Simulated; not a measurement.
# Sn2Ir2Ba, a composed functional: a self-consistent calculation at fixed positions

Program: an electronic-structure code (development build), plane waves with its own PAW datasets. The cell is a known structure type with other elements put in, then strained and with its atoms displaced. It was generated, and needn't be a real material.

## Input

Lengths are in Å, energies in eV and positions fractional. Keys for the starting density, mixing and convergence are left out.

```yaml
crystal:
  lattice:
    - [-0.022786, 4.05067, 0.028387]
    - [4.025634, -0.022786, -0.018178]
    - [2.030381, 1.968722, -6.671477]
  atoms:
    - { symbol: Sn, position: [0.358217, 0.407298, 0.258032] }
    - { symbol: Sn, position: [0.594569, 0.607243, 0.744325] }
    - { symbol: Ir, position: [0.807214, 0.182475, 0.531755] }
    - { symbol: Ir, position: [0.211697, 0.71933, 0.516556] }
    - { symbol: Ba, position: [0.973284, 0.947908, 0.023594] }
kpoints:
  mp_grid: { grid: [3, 3, 2], shift: [0, 0, 0] }
magnetization:
  spin_polarized: false
scf:
  occupations: { method: fermi_dirac }
hamiltonian:
  pseudopotentials: { kind: paw }
  xc:
    exchange: pbe
    correlation: pbe
    exx: [{ coeff: 0.175, omega: 0.737 }, { coeff: 0.056 }]
basis:
  ecutwfc: 420
```

## Result

The hybrid ran on the mesh above. Its free energy and density were then corrected to a 5×5×3 mesh, by adding the change that a PBE run showed between the two meshes.

- Free energy: -41877.5557 eV per cell, -8375.5111 eV per atom (its zero depends on the PAW datasets)
- Valence electrons: 72
- k-points at the start of the run: 10
- Spin: not polarised

Electrons near each atom are the smooth valence density's integral over a sphere (radii in Å: Sn 1.40, Ir 1.40, Ba 1.40). The spheres may overlap, only waves up to 11 Å⁻¹ are summed, and the values aren't ionic charges.

| Atom | Electrons |
|---|---|
| Sn 1 | 12.62 |
| Sn 2 | 12.80 |
| Ir 3 | 16.28 |
| Ir 4 | 16.27 |
| Ba 5 | 7.49 |

Long-wave Fourier components of the smooth valence density, as its integral over the cell times exp(-iG·r), in electrons:

| h k l | d, Å | Re | Im |
|---|---|---|---|
| 0 0 1 | 6.676 | -23.4 | 3.45 |
| 1 0 0 | 3.891 | -2.19 | -1.73 |
| 0 1 1 | 3.863 | -7.55 | 1.24 |
| 1 0 1 | 3.861 | -15.7 | 0.08 |
| 0 1 0 | 3.845 | -8.45 | 3.18 |
| 0 0 2 | 3.338 | 6.88 | -7.46 |
| 1 0 -1 | 3.016 | 9.61 | 2.37 |
| 0 1 2 | 2.998 | 17.6 | -0.71 |
| 1 0 2 | 2.975 | 23.1 | -1.44 |
| 0 1 -1 | 2.973 | 10.0 | -0.32 |
| 1 -1 0 | 2.871 | 2.16 | 8.87 |
| 1 1 1 | 2.839 | -0.35 | 0.66 |
| 1 -1 -1 | 2.653 | 16.3 | -4.00 |
| 1 -1 1 | 2.623 | 16.8 | -8.24 |

This state isn't known to be the ground state.
